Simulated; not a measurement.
# RuMo, r2SCAN: a self-consistent calculation at fixed positions

Program: an electronic-structure code (development build), plane waves with its own PAW datasets. The cell is a known structure type with other elements put in, at an estimated volume. It was generated, and needn't be a real material.

## Input

Lengths are in Å, energies in eV and positions fractional. Keys for the starting density, mixing and convergence are left out.

```yaml
crystal:
  lattice:
    - [2.989599, 0.0, 0.0]
    - [0.0, 2.989599, 0.0]
    - [0.0, 0.0, 3.318622]
  atoms:
    - { symbol: Ru, position: [0.0, 0.0, 0.0] }
    - { symbol: Mo, position: [0.5, 0.5, 0.5] }
kpoints:
  mp_grid: { grid: [6, 6, 5], shift: [0.0, 0.0, 0.0] }
magnetization:
  spin_polarized: false
scf:
  occupations: { method: fermi_dirac, width: 0.1256 }
  lower_state_search: "off"
hamiltonian:
  pseudopotentials: { kind: paw }
  xc: r2scan
basis:
  ecutwfc: 500
```

## Result

- Free energy: -10857.8246 eV per cell, -5428.9123 eV per atom (its zero depends on the PAW datasets)
- Energy extrapolated to zero smearing: -10857.7498 eV per cell
- Valence electrons: 30
- k-points at the start of the run: 30
- Spin: not polarised

Electrons near each atom are the smooth valence density's integral over a sphere (radii in Å: Ru 1.40, Mo 1.40). The spheres may overlap, only waves up to 11 Å⁻¹ are summed, and the values aren't ionic charges.

| Atom | Electrons |
|---|---|
| Ru 1 | 15.40 |
| Mo 2 | 12.78 |

Long-wave Fourier components of the smooth valence density, as its integral over the cell times exp(-iG·r), in electrons:

| h k l | d, Å | Re | Im |
|---|---|---|---|
| 0 0 1 | 3.319 | 2.02 | 0.00 |
| 0 1 0 | 2.990 | 1.98 | 0.00 |
| 1 0 0 | 2.990 | 1.98 | 0.00 |
| 0 1 1 | 2.221 | 11.9 | 0.00 |
| 0 1 -1 | 2.221 | 11.9 | 0.00 |
| 1 0 1 | 2.221 | 11.9 | 0.00 |
| 1 0 -1 | 2.221 | 11.9 | 0.00 |
| 1 1 0 | 2.114 | 11.0 | 0.00 |
| 1 -1 0 | 2.114 | 11.0 | 0.00 |
| 1 1 1 | 1.783 | 1.20 | 0.00 |
| 1 1 -1 | 1.783 | 1.20 | 0.00 |
| 1 -1 1 | 1.783 | 1.20 | 0.00 |
| 1 -1 -1 | 1.783 | 1.20 | 0.00 |
| 0 0 2 | 1.659 | 6.82 | 0.00 |

This state isn't known to be the ground state.
